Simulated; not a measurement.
# Mo4Zr2, PBE +U with spin-orbit coupling: a self-consistent calculation at fixed positions

Program: an electronic-structure code (development build), plane waves with its own PAW datasets. The cell is a crystal's, with a point defect. It was generated, and needn't be a real material.

## Input

Lengths are in Å, energies in eV and positions fractional. Keys for the starting density, mixing and convergence are left out.

```yaml
crystal:
  lattice:
    - [0.108727, 3.843558, 3.925146]
    - [3.803179, 0.08999, 3.943883]
    - [3.808076, 3.86719, 0.085094]
  atoms:
    - { symbol: Mo, position: [0.992675, 0.001721, 0.004181] }
    - { symbol: Zr, position: [0.240359, 0.257081, 0.249448] }
    - { symbol: Mo, position: [0.624345, 0.632528, 0.620782] }
    - { symbol: Zr, position: [0.116663, 0.613383, 0.635507] }
    - { symbol: Mo, position: [0.6189, 0.622695, 0.128215] }
    - { symbol: Mo, position: [0.629382, 0.117756, 0.618929] }
kpoints:
  mp_grid: { grid: [4, 4, 4], shift: [0.0, 0.0, 0.0] }
magnetization:
  noncollinear: true
  spin_orbit: true
scf:
  occupations: { method: fermi_dirac, width: 0.0799 }
hamiltonian:
  pseudopotentials: { kind: paw_fr }
  xc: pbe
  hubbard:
    projectors: all-electron-ortho-atomic
    sites: [{ species: Mo, l: d, u_eff: 4.51 }]
basis:
  ecutwfc: 420
```

## Result

- Free energy: -28174.8149 eV per cell, -4695.8025 eV per atom (its zero depends on the PAW datasets)
- Energy extrapolated to zero smearing: -28174.7655 eV per cell
- Valence electrons: 80
- k-points at the start of the run: 36
- Spin: spinor wavefunctions, with every site's spin moment under 0.01 μB

Electrons near each atom are the smooth valence density's integral over a sphere (radii in Å: Mo 1.40, Zr 1.40). The spheres may overlap, only waves up to 11 Å⁻¹ are summed, and the values aren't ionic charges.

| Atom | Electrons |
|---|---|
| Mo 1 | 12.29 |
| Zr 2 | 9.94 |
| Mo 3 | 12.79 |
| Zr 4 | 10.54 |
| Mo 5 | 12.86 |
| Mo 6 | 12.87 |

Eigenvalues of the Hubbard occupation matrices (spin and orbital together):

- Mo 1 4d: 0.34 0.34 0.39 0.39 0.47 0.47 0.69 0.69 0.69 0.69
- Mo 3 4d: 0.41 0.41 0.48 0.48 0.50 0.50 0.62 0.62 0.67 0.67
- Mo 5 4d: 0.40 0.40 0.47 0.47 0.51 0.51 0.63 0.63 0.70 0.70
- Mo 6 4d: 0.39 0.39 0.47 0.47 0.52 0.52 0.62 0.62 0.70 0.70

Long-wave Fourier components of the smooth valence density, as its integral over the cell times exp(-iG·r), in electrons:

| h k l | d, Å | Re | Im |
|---|---|---|---|
| 1 1 1 | 4.517 | -2.00 | -6.12 |
| 0 0 1 | 4.386 | -3.14 | 4.48 |
| 0 1 0 | 4.376 | -3.15 | 5.02 |
| 1 0 0 | 4.346 | -5.06 | 8.51 |
| 1 1 0 | 3.890 | 0.96 | -1.77 |
| 1 0 1 | 3.809 | 2.35 | -2.23 |
| 0 1 1 | 3.749 | 1.12 | 1.87 |
| 2 1 1 | 2.744 | 13.9 | 0.99 |
| 1 2 1 | 2.736 | 10.5 | 0.62 |
| 1 1 2 | 2.712 | 10.3 | 0.47 |
| 0 1 -1 | 2.699 | 10.2 | -0.23 |
| 1 0 -1 | 2.664 | 13.4 | -0.82 |
| 1 -1 0 | 2.633 | 13.2 | 1.96 |
| 2 2 1 | 2.369 | 13.1 | -10.7 |

A later search on this cell and these settings reached a lower state, so the state above isn't the ground state.
